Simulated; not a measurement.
# Ga8Cl16H8Br, a composed functional: a self-consistent calculation at fixed positions

Program: an electronic-structure code (development build), plane waves with its own PAW datasets. The cell is a crystal's, with a point defect. It was generated, and needn't be a real material.

## Input

Lengths are in Å, energies in eV and positions fractional. Keys for the starting density, mixing and convergence are left out.

```yaml
crystal:
  lattice:
    - [8.826685, 5.67889, -0.009469]
    - [3.033127, -5.820642, 0.000447]
    - [0.587871, -0.002465, -9.913709]
  atoms:
    - { symbol: Ga, position: [0.156425, 0.913953, 0.420589] }
    - { symbol: Ga, position: [0.659404, 0.394515, 0.427453] }
    - { symbol: Ga, position: [0.469557, 0.214234, 0.074181] }
    - { symbol: Ga, position: [0.980142, 0.706953, 0.069121] }
    - { symbol: Ga, position: [0.329379, 0.604841, 0.571021] }
    - { symbol: Ga, position: [0.826381, 0.089337, 0.570185] }
    - { symbol: Ga, position: [0.018868, 0.289607, 0.927444] }
    - { symbol: Ga, position: [0.546508, 0.795092, 0.917051] }
    - { symbol: Cl, position: [0.480341, 0.26626, 0.416049] }
    - { symbol: Cl, position: [0.99447, 0.767895, 0.422688] }
    - { symbol: Cl, position: [0.137069, 0.897937, 0.073738] }
    - { symbol: Cl, position: [0.617099, 0.384308, 0.075725] }
    - { symbol: Cl, position: [0.008666, 0.240441, 0.595395] }
    - { symbol: Cl, position: [0.529879, 0.745618, 0.580078] }
    - { symbol: Cl, position: [0.37296, 0.607984, 0.919086] }
    - { symbol: Cl, position: [0.873362, 0.087437, 0.91333] }
    - { symbol: Cl, position: [0.207968, 0.846324, 0.629561] }
    - { symbol: Cl, position: [0.721668, 0.349478, 0.649396] }
    - { symbol: Cl, position: [0.471665, 0.111227, 0.866214] }
    - { symbol: Cl, position: [0.95742, 0.611151, 0.853177] }
    - { symbol: Cl, position: [0.286176, 0.654532, 0.365322] }
    - { symbol: Cl, position: [0.786134, 0.122817, 0.349958] }
    - { symbol: Cl, position: [0.03462, 0.409561, 0.131712] }
    - { symbol: Cl, position: [0.545332, 0.924698, 0.14332] }
    - { symbol: H, position: [0.204024, 0.090999, 0.352885] }
    - { symbol: H, position: [0.708135, 0.582998, 0.36921] }
    - { symbol: H, position: [0.363299, 0.233513, 0.125473] }
    - { symbol: H, position: [0.860537, 0.742217, 0.129558] }
    - { symbol: H, position: [0.28981, 0.408736, 0.627042] }
    - { symbol: H, position: [0.793039, 0.890563, 0.622189] }
    - { symbol: H, position: [0.159319, 0.282626, 0.8698] }
    - { symbol: H, position: [0.654303, 0.787222, 0.863843] }
    - { symbol: Br, position: [0.239685, 0.390712, 0.055869] }
kpoints:
  mp_grid: { grid: [2, 3, 2], shift: [0.5, 0.5, 0.5] }
magnetization:
  spin_polarized: false
scf:
  occupations: { method: gaussian, width: 0.0239 }
  lower_state_search: "off"
hamiltonian:
  pseudopotentials: { kind: paw }
  xc:
    exchange: { pbe: { weight: 1.0, kappa: 1.145, mu: 0.1137 } }
    correlation: { pbe: { weight: 1.0, beta: 0.0881 } }
basis:
  ecutwfc: 420
```

## Result

- Free energy: -49549.5750 eV per cell, -1501.5023 eV per atom (its zero depends on the PAW datasets)
- Energy extrapolated to zero smearing: -49549.5709 eV per cell
- Valence electrons: 231
- k-points at the start of the run: 6
- Spin: not polarised

Electrons near each atom are the smooth valence density's integral over a sphere (radii in Å: Ga 1.40, Cl 1.28, H 0.66, Br 1.40). The spheres may overlap, only waves up to 11 Å⁻¹ are summed, and the values aren't ionic charges.

| Atom | Electrons |
|---|---|
| Ga 1 | 13.20 |
| Ga 2 | 12.68 |
| Ga 3 | 13.66 |
| Ga 4 | 13.02 |
| Ga 5 | 12.74 |
| Ga 6 | 12.72 |
| Ga 7 | 12.86 |
| Ga 8 | 12.69 |
| Cl 9 | 6.36 |
| Cl 10 | 6.52 |
| Cl 11 | 6.39 |
| Cl 12 | 6.60 |
| Cl 13 | 6.29 |
| Cl 14 | 6.22 |
| Cl 15 | 6.41 |
| Cl 16 | 6.42 |
| Cl 17 | 6.34 |
| Cl 18 | 6.26 |
| Cl 19 | 6.31 |
| Cl 20 | 6.26 |
| Cl 21 | 6.34 |
| Cl 22 | 6.24 |
| Cl 23 | 6.47 |
| Cl 24 | 6.28 |
| H 25 | 0.77 |
| H 26 | 0.75 |
| H 27 | 0.94 |
| H 28 | 0.75 |
| H 29 | 0.74 |
| H 30 | 0.74 |
| H 31 | 0.65 |
| H 32 | 0.89 |
| Br 33 | 6.46 |

Long-wave Fourier components of the smooth valence density, as its integral over the cell times exp(-iG·r), in electrons:

| h k l | d, Å | Re | Im |
|---|---|---|---|
| 1 0 0 | 10.437 | 1.01 | -4.13 |
| 0 0 1 | 9.913 | 6.54 | -1.01 |
| 1 0 1 | 7.387 | -4.65 | -3.51 |
| 1 0 -1 | 7.004 | 5.65 | -5.67 |
| 0 1 0 | 6.533 | -0.88 | -3.50 |
| 1 -1 0 | 5.784 | -21.2 | 3.69 |
| 0 1 1 | 5.538 | -7.76 | -5.75 |
| 0 1 -1 | 5.376 | -2.15 | -5.16 |
| 1 1 0 | 5.320 | 34.9 | 10.3 |
| 2 0 0 | 5.219 | 31.7 | -5.62 |
| 1 -1 1 | 4.998 | -36.2 | 1.02 |
| 1 -1 -1 | 4.994 | 38.3 | 3.13 |
| 0 0 2 | 4.957 | 70.2 | -1.38 |
| 1 1 1 | 4.796 | -42.0 | 3.83 |

This state isn't known to be the ground state.
